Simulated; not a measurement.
# U2S2O2, PBE with spin-orbit coupling: a self-consistent calculation at fixed positions

Program: an electronic-structure code (development build), plane waves with its own PAW datasets. The cell matches entry 1563682 of the Crystallography Open Database, at 1.000 times its volume per atom.

## Input

Lengths are in Å, energies in eV and positions fractional. Keys for the starting density, mixing and convergence are left out.

```yaml
crystal:
  lattice:
    - [3.836344, 0.0, 0.0]
    - [0.0, 3.836344, 0.0]
    - [0.0, 0.0, 6.698801]
  atoms:
    - { symbol: U, position: [0.25, 0.25, 0.2013], spin: 2, spin_axis: [-0.15788, -0.97937, -0.12616] }
    - { symbol: U, position: [0.75, 0.75, 0.7987], spin: 2, spin_axis: [0.08962, 0.54395, -0.83432] }
    - { symbol: S, position: [0.25, 0.25, 0.6355] }
    - { symbol: S, position: [0.75, 0.75, 0.3645] }
    - { symbol: O, position: [0.75, 0.25, 0.0] }
    - { symbol: O, position: [0.25, 0.75, 0.0] }
kpoints:
  mp_grid: { grid: [5, 5, 3], shift: [0.0, 0.0, 0.0] }
magnetization:
  noncollinear: true
  spin_orbit: true
scf:
  occupations: { method: fermi_dirac }
hamiltonian:
  pseudopotentials: { kind: paw_fr }
  xc: pbe
basis:
  ecutwfc: 420
```

## Result

- Free energy: -31299.7148 eV per cell, -5216.6191 eV per atom (its zero depends on the PAW datasets)
- Energy extrapolated to zero smearing: -31299.5651 eV per cell
- Valence electrons: 52
- k-points at the start of the run: 75
- Spin: spinor wavefunctions
- Total spin moment of the cell: about (0.0, 0.0, -2.8) μB

Electrons near each atom are the smooth valence density's integral over a sphere (radii in Å: U 1.40, S 1.32, O 0.95). The spheres may overlap, only waves up to 11 Å⁻¹ are summed, and the values aren't ionic charges. The spin moments are the program's own, under a smooth weight round each atom that overlaps its neighbours', so an atom can show some of a neighbour's spin and they needn't add up to the total.

| Atom | Electrons | Spin moment (x, y, z), μB |
|---|---|---|
| U 1 | 10.86 | 0.00, 0.00, -1.18 |
| U 2 | 10.86 | 0.00, 0.00, -1.18 |
| S 3 | 5.42 | 0.00, 0.00, 0.02 |
| S 4 | 5.42 | 0.00, 0.00, 0.02 |
| O 5 | 5.75 | 0.00, 0.00, -0.05 |
| O 6 | 5.75 | 0.00, 0.00, -0.05 |

Long-wave Fourier components of the smooth valence density, as the integral over the cell of the density times exp(-iG·r), in electrons:

| h k l | d, Å | Re | Im |
|---|---|---|---|
| 0 0 1 | 6.699 | 11.3 | 0.00 |
| 0 0 2 | 3.349 | -1.94 | 0.00 |
| 0 1 1 | 3.329 | -7.48 | 0.00 |
| 0 1 -1 | 3.329 | 7.48 | 0.00 |
| 1 0 1 | 3.329 | -7.48 | 0.00 |
| 1 0 -1 | 3.329 | 7.48 | 0.00 |
| 1 1 0 | 2.713 | -5.17 | 0.00 |
| 1 -1 0 | 2.713 | 5.17 | 0.00 |
| 0 1 2 | 2.523 | -8.21 | 0.00 |
| 0 1 -2 | 2.523 | 8.21 | 0.00 |
| 1 0 2 | 2.523 | -8.21 | 0.00 |
| 1 0 -2 | 2.523 | 8.21 | 0.00 |
| 1 1 1 | 2.514 | 7.93 | 0.00 |
| 1 1 -1 | 2.514 | 7.93 | 0.00 |

This state isn't known to be the ground state. An open f shell has many self-consistent states, and a run often ends in a higher one.
